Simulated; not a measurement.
# Bi2O9PbNb2, PBE: a self-consistent calculation at fixed positions

Program: an electronic-structure code (development build), plane waves with its own PAW datasets. The cell is a slab in vacuum. It was generated, and needn't be a real material.

## Input

Lengths are in Å, energies in eV and positions fractional. Keys for the starting density, mixing and convergence are left out.

```yaml
crystal:
  lattice:
    - [3.835555, 0.0, 0.0]
    - [1.872804, -12.495895, 0.0]
    - [0.0, 0.0, 20.3057127]
  atoms:
    - { symbol: Bi, position: [0.800777, 0.393267, 0.41860141] }
    - { symbol: Bi, position: [0.209081, 0.567621, 0.53041105] }
    - { symbol: O, position: [0.268648, 0.496648, 0.42990837] }
    - { symbol: O, position: [0.500768, 0.986899, 0.47952758] }
    - { symbol: Pb, position: [0.043965, 0.965509, 0.57403961] }
    - { symbol: O, position: [0.444252, 0.134366, 0.58139859] }
    - { symbol: O, position: [0.097655, 0.81476, 0.461709] }
    - { symbol: Nb, position: [0.579936, 0.80949, 0.45861207] }
    - { symbol: Nb, position: [0.447138, 0.156733, 0.48675846] }
    - { symbol: O, position: [0.696854, 0.634499, 0.44397294] }
    - { symbol: O, position: [0.313197, 0.322069, 0.50913468] }
    - { symbol: O, position: [0.631333, 0.791643, 0.55265424] }
    - { symbol: O, position: [0.914872, 0.159766, 0.49050631] }
    - { symbol: O, position: [0.770331, 0.471134, 0.52126744] }
kpoints:
  mp_grid: { grid: [5, 2, 1], shift: [0.0, 0.0, 0.0] }
magnetization:
  spin_polarized: false
scf:
  occupations: { method: fermi_dirac }
  lower_state_search: "off"
hamiltonian:
  pseudopotentials: { kind: paw }
  xc: pbe
efield:
  axis: 3
  dipole_correction: true
  amplitude: 0.129
basis:
  ecutwfc: 420
```

## Result

- Free energy: -50906.7786 eV per cell, -3636.1985 eV per atom (its zero depends on the PAW datasets)
- Energy extrapolated to zero smearing: -50906.7777 eV per cell
- Valence electrons: 124
- k-points at the start of the run: 6
- Spin: not polarised

Electrons near each atom are the smooth valence density's integral over a sphere (radii in Å: Bi 1.40, O 0.95, Pb 1.40, Nb 1.40). The spheres may overlap, only waves up to 11 Å⁻¹ are summed, and the values aren't ionic charges.

| Atom | Electrons |
|---|---|
| Bi 1 | 12.57 |
| Bi 2 | 12.59 |
| O 3 | 5.56 |
| O 4 | 5.60 |
| Pb 5 | 11.68 |
| O 6 | 5.52 |
| O 7 | 5.80 |
| Nb 8 | 11.77 |
| Nb 9 | 11.95 |
| O 10 | 5.45 |
| O 11 | 5.45 |
| O 12 | 5.55 |
| O 13 | 5.81 |
| O 14 | 5.57 |

Long-wave Fourier components of the smooth valence density, as its integral over the cell times exp(-iG·r), in electrons:

| h k l | d, Å | Re | Im |
|---|---|---|---|
| 0 0 1 | 20.306 | -116 | -3.69 |
| 0 1 0 | 12.496 | -1.38 | 1.16 |
| 0 1 1 | 10.642 | 0.02 | 9.51 |
| 0 1 -1 | 10.642 | 2.11 | -12.3 |
| 0 0 2 | 10.153 | 94.7 | 6.59 |
| 0 1 2 | 7.880 | 1.12 | -15.8 |
| 0 1 -2 | 7.880 | -1.60 | 19.3 |
| 0 0 3 | 6.769 | -65.8 | -8.24 |
| 0 2 0 | 6.248 | 9.90 | 3.11 |
| 0 2 1 | 5.972 | -1.78 | 1.82 |
| 0 2 -1 | 5.972 | -14.9 | -5.44 |
| 0 1 3 | 5.952 | -1.42 | 16.1 |
| 0 1 -3 | 5.952 | -0.16 | -19.0 |
| 0 2 2 | 5.321 | -6.77 | -8.33 |

This state isn't known to be the ground state.
